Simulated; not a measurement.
# Tl3Y, HSE06 with spin-orbit coupling: a self-consistent calculation at fixed positions

Program: an electronic-structure code (development build), plane waves with its own PAW datasets. The cell matches entry 1527196 of the Crystallography Open Database, at 1.000 times its volume per atom.

## Input

Lengths are in Å, energies in eV and positions fractional. Keys for the starting density, mixing and convergence are left out.

```yaml
crystal:
  lattice:
    - [4.680294, 0.0, 0.0]
    - [0.0, 4.680294, 0.0]
    - [0.0, 0.0, 4.680294]
  atoms:
    - { symbol: Tl, position: [0.0, 0.5, 0.5] }
    - { symbol: Tl, position: [0.5, 0.0, 0.5] }
    - { symbol: Tl, position: [0.5, 0.5, 0.0] }
    - { symbol: "Y", position: [0.0, 0.0, 0.0] }
kpoints:
  mp_grid: { grid: [2, 2, 2], shift: [0, 0, 0] }
magnetization:
  noncollinear: true
  spin_orbit: true
scf:
  occupations: { method: fermi_dirac }
hamiltonian:
  pseudopotentials: { kind: paw_fr }
  xc: hse06
basis:
  ecutwfc: 420
```

## Result

The hybrid ran on the mesh above. Its free energy and density were then corrected to a 4×4×4 mesh, by adding the change that a PBE run showed between the two meshes.

- Free energy: -38221.9803 eV per cell, -9555.4951 eV per atom (its zero depends on the PAW datasets)
- Valence electrons: 50
- k-points at the start of the run: 4
- Spin: spinor wavefunctions, with every site's spin moment under 0.01 μB

Electrons near each atom are the smooth valence density's integral over a sphere (radii in Å: Tl 1.40, Y 1.40). The spheres may overlap, only waves up to 11 Å⁻¹ are summed, and the values aren't ionic charges.

| Atom | Electrons |
|---|---|
| Tl 1 | 11.38 |
| Tl 2 | 11.38 |
| Tl 3 | 11.38 |
| Y 4 | 8.79 |

Long-wave Fourier components of the smooth valence density, as its integral over the cell times exp(-iG·r), in electrons:

| h k l | d, Å | Re | Im |
|---|---|---|---|
| 0 0 1 | 4.680 | -2.10 | 0.00 |
| 0 1 0 | 4.680 | -2.10 | 0.00 |
| 1 0 0 | 4.680 | -2.10 | 0.00 |
| 0 1 1 | 3.309 | -1.98 | 0.00 |
| 0 1 -1 | 3.309 | -1.98 | 0.00 |
| 1 0 1 | 3.309 | -1.98 | 0.00 |
| 1 0 -1 | 3.309 | -1.98 | 0.00 |
| 1 1 0 | 3.309 | -1.98 | 0.00 |
| 1 -1 0 | 3.309 | -1.98 | 0.00 |
| 1 1 1 | 2.702 | 22.8 | 0.00 |
| 1 1 -1 | 2.702 | 22.8 | 0.00 |
| 1 -1 1 | 2.702 | 22.8 | 0.00 |
| 1 -1 -1 | 2.702 | 22.8 | 0.00 |
| 0 0 2 | 2.340 | 18.7 | 0.00 |

This state isn't known to be the ground state.
